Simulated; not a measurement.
# Ce3Sn, a composed functional: a self-consistent calculation at fixed positions

Program: an electronic-structure code (development build), plane waves with its own PAW datasets. The cell matches entry 1524382 of the Crystallography Open Database, at 0.989 times its volume per atom.

## Input

Lengths are in Å, energies in eV and positions fractional. Keys for the starting density, mixing and convergence are left out.

```yaml
crystal:
  lattice:
    - [4.90815394, 0.0, 0.0]
    - [0.0, 4.90815394, 0.0]
    - [0.0, 0.0, 4.90815394]
  atoms:
    - { symbol: Ce, position: [0.0, 0.5, 0.5], spin: 1.0 }
    - { symbol: Ce, position: [0.5, 0.0, 0.5], spin: 1.0 }
    - { symbol: Ce, position: [0.5, 0.5, 0.0], spin: 1.0 }
    - { symbol: Sn, position: [0.0, 0.0, 0.0] }
kpoints:
  mp_grid: { grid: [4, 4, 4], shift: [0, 0, 0] }
magnetization:
  spin_polarized: true
scf:
  occupations: { method: gaussian, width: 0.0779 }
hamiltonian:
  pseudopotentials: { kind: paw }
  xc:
    exchange: pbe
    correlation: pbe
    exx: { coeff: 0.332, omega: 0.313 }
basis:
  ecutwfc: 420
```

## Result

- Free energy: -25772.8893 eV per cell, -6443.2223 eV per atom (its zero depends on the PAW datasets)
- Energy extrapolated to zero smearing: -25772.8848 eV per cell
- Valence electrons: 50
- k-points at the start of the run: 10
- Spin: collinear
- Total spin moment of the cell: about 5.0 μB

Electrons near each atom are the smooth valence density's integral over a sphere (radii in Å: Ce 1.40, Sn 1.40). The spheres may overlap, only waves up to 11 Å⁻¹ are summed, and the values aren't ionic charges. The spin moments are the program's own, from other spheres that don't overlap.

| Atom | Electrons | Spin moment, μB |
|---|---|---|
| Ce 1 | 9.41 | 1.42 |
| Ce 2 | 9.41 | 1.42 |
| Ce 3 | 9.41 | 1.42 |
| Sn 4 | 12.35 | 0.00 |

Long-wave Fourier components of the smooth valence density, as its integral over the cell times exp(-iG·r), in electrons:

| h k l | d, Å | Re | Im |
|---|---|---|---|
| 0 0 1 | 4.908 | 3.11 | 0.00 |
| 0 1 0 | 4.908 | 3.11 | 0.00 |
| 1 0 0 | 4.908 | 3.11 | 0.00 |
| 0 1 1 | 3.471 | 3.63 | 0.00 |
| 0 1 -1 | 3.471 | 3.63 | 0.00 |
| 1 0 1 | 3.471 | 3.63 | 0.00 |
| 1 0 -1 | 3.471 | 3.63 | 0.00 |
| 1 1 0 | 3.471 | 3.63 | 0.00 |
| 1 -1 0 | 3.471 | 3.63 | 0.00 |
| 1 1 1 | 2.834 | 20.0 | 0.00 |
| 1 1 -1 | 2.834 | 20.0 | 0.00 |
| 1 -1 1 | 2.834 | 20.0 | 0.00 |
| 1 -1 -1 | 2.834 | 20.0 | 0.00 |
| 0 0 2 | 2.454 | 15.7 | 0.00 |

This state isn't known to be the ground state. An open f shell has many self-consistent states, and a run often ends in a higher one.
